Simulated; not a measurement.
# I4Si8, PBE: a self-consistent calculation at fixed positions

Program: an electronic-structure code (development build), plane waves with its own PAW datasets. The cell is a crystal's, with a point defect. It was generated, and needn't be a real material.

## Input

Lengths are in Å, energies in eV and positions fractional. Keys for the starting density, mixing and convergence are left out.

```yaml
crystal:
  lattice:
    - [4.256978, -0.02003, -4.470879]
    - [-4.205552, 7.159261, 0.081445]
    - [2.082175, 3.617457, 4.443484]
  atoms:
    - { symbol: I, position: [0.020004, 0.004521, 0.006168] }
    - { symbol: I, position: [0.997548, 0.476864, 0.031906] }
    - { symbol: I, position: [0.509013, 0.747466, 0.501815] }
    - { symbol: Si, position: [0.519815, 0.278926, 0.487069] }
    - { symbol: Si, position: [0.390708, 0.849485, 0.900988] }
    - { symbol: Si, position: [0.39598, 0.342997, 0.934929] }
    - { symbol: Si, position: [0.916349, 0.096869, 0.433173] }
    - { symbol: I, position: [0.931034, 0.640164, 0.410034] }
    - { symbol: Si, position: [0.096945, 0.401345, 0.542746] }
    - { symbol: Si, position: [0.045395, 0.860796, 0.583744] }
    - { symbol: Si, position: [0.621912, 0.629161, 0.098226] }
    - { symbol: Si, position: [0.605208, 0.12463, 0.075951] }
kpoints:
  mp_grid: { grid: [3, 3, 3], shift: [0.5, 0.5, 0.5] }
magnetization:
  spin_polarized: true
scf:
  occupations: { method: fermi_dirac }
hamiltonian:
  pseudopotentials: { kind: paw }
  xc: pbe
total_charge: 1
basis:
  ecutwfc: 420
```

## Result

- Free energy: -35134.4980 eV per cell, -2927.8748 eV per atom (its zero depends on the PAW datasets)
- Energy extrapolated to zero smearing: -35134.4021 eV per cell
- Valence electrons: 99
- k-points at the start of the run: 14
- Spin: collinear, with every site's spin moment under 0.01 μB

Electrons near each atom are the smooth valence density's integral over a sphere (radii in Å: I 1.40, Si 1.40). The spheres may overlap, only waves up to 11 Å⁻¹ are summed, and the values aren't ionic charges.

| Atom | Electrons |
|---|---|
| I 1 | 15.01 |
| I 2 | 15.03 |
| I 3 | 15.04 |
| Si 4 | 2.65 |
| Si 5 | 3.04 |
| Si 6 | 3.06 |
| Si 7 | 3.25 |
| I 8 | 15.59 |
| Si 9 | 3.25 |
| Si 10 | 3.70 |
| Si 11 | 3.36 |
| Si 12 | 3.11 |

Long-wave Fourier components of the smooth valence density, as its integral over the cell times exp(-iG·r), in electrons:

| h k l | d, Å | Re | Im |
|---|---|---|---|
| 0 1 0 | 7.463 | -8.13 | 20.1 |
| 1 0 0 | 5.652 | 23.2 | 4.75 |
| 0 0 1 | 5.611 | 1.16 | -10.2 |
| 1 -1 0 | 5.296 | -1.04 | 0.43 |
| 0 1 1 | 5.209 | 10.9 | -15.2 |
| 1 -1 -1 | 4.862 | 6.84 | -5.53 |
| 1 0 -1 | 4.436 | 13.1 | 2.36 |
| 0 1 -1 | 3.998 | 3.06 | -26.2 |
| 1 1 0 | 3.988 | -9.58 | -8.29 |
| 1 -2 -1 | 3.788 | 10.6 | -10.7 |
| 0 2 0 | 3.732 | 7.14 | -7.16 |
| 1 0 1 | 3.644 | 24.6 | -13.4 |
| 1 -2 0 | 3.630 | 24.7 | 3.88 |
| 0 2 1 | 3.584 | 25.2 | 8.13 |

This state isn't known to be the ground state.
